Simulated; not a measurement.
# CoSnHf, PBE with spin-orbit coupling: a self-consistent calculation at fixed positions

Program: an electronic-structure code (development build), plane waves with its own PAW datasets. The cell is a known structure type with other elements put in, then strained and with its atoms displaced. It was generated, and needn't be a real material.

## Input

Lengths are in Å, energies in eV and positions fractional. Keys for the starting density, mixing and convergence are left out.

```yaml
crystal:
  lattice:
    - [-0.037969, 3.116124, 3.087922]
    - [3.147451, -0.014296, 3.064249]
    - [3.177604, 3.122603, -0.044448]
  atoms:
    - { symbol: Co, position: [0.535023, 0.384177, 0.574786] }
    - { symbol: Sn, position: [0.269035, 0.178568, 0.256338] }
    - { symbol: Hf, position: [0.953416, 0.023379, 0.042027] }
kpoints:
  mp_grid: { grid: [5, 5, 5], shift: [0.5, 0.5, 0.5] }
magnetization:
  noncollinear: true
  spin_orbit: true
scf:
  occupations: { method: cold, width: 0.0259 }
hamiltonian:
  pseudopotentials: { kind: paw_fr }
  xc: pbe
basis:
  ecutwfc: 420
```

## Result

- Free energy: -26890.6820 eV per cell, -8963.5607 eV per atom (its zero depends on the PAW datasets)
- Energy extrapolated to zero smearing: -26890.6821 eV per cell
- Valence electrons: 57
- k-points at the start of the run: 63
- Spin: spinor wavefunctions, with every site's spin moment under 0.01 μB

Electrons near each atom are the smooth valence density's integral over a sphere (radii in Å: Co 1.39, Sn 1.40, Hf 1.40). The spheres may overlap, only waves up to 11 Å⁻¹ are summed, and the values aren't ionic charges.

| Atom | Electrons |
|---|---|
| Co 1 | 16.57 |
| Sn 2 | 12.82 |
| Hf 3 | 24.09 |

Long-wave Fourier components of the smooth valence density, as its integral over the cell times exp(-iG·r), in electrons:

| h k l | d, Å | Re | Im |
|---|---|---|---|
| 0 0 1 | 3.651 | 6.09 | -8.29 |
| 1 0 0 | 3.640 | 3.95 | -0.72 |
| 0 1 0 | 3.605 | 13.0 | -20.5 |
| 1 1 1 | 3.583 | 2.70 | 6.14 |
| 0 1 1 | 3.181 | 21.1 | -7.35 |
| 1 0 1 | 3.127 | 19.3 | -6.35 |
| 1 1 0 | 3.098 | 20.7 | 6.08 |
| 1 0 -1 | 2.244 | 27.8 | 9.35 |
| 1 -1 0 | 2.233 | 23.5 | -5.88 |
| 1 1 2 | 2.227 | 27.8 | -7.96 |
| 0 1 -1 | 2.208 | 22.5 | 14.0 |
| 1 2 1 | 2.196 | 24.8 | 7.57 |
| 2 1 1 | 2.193 | 28.9 | 1.43 |
| 1 -1 -1 | 1.922 | 3.22 | 15.9 |

A later search on this cell and these settings reached a state 14 meV per atom lower, so the state above isn't the ground state.
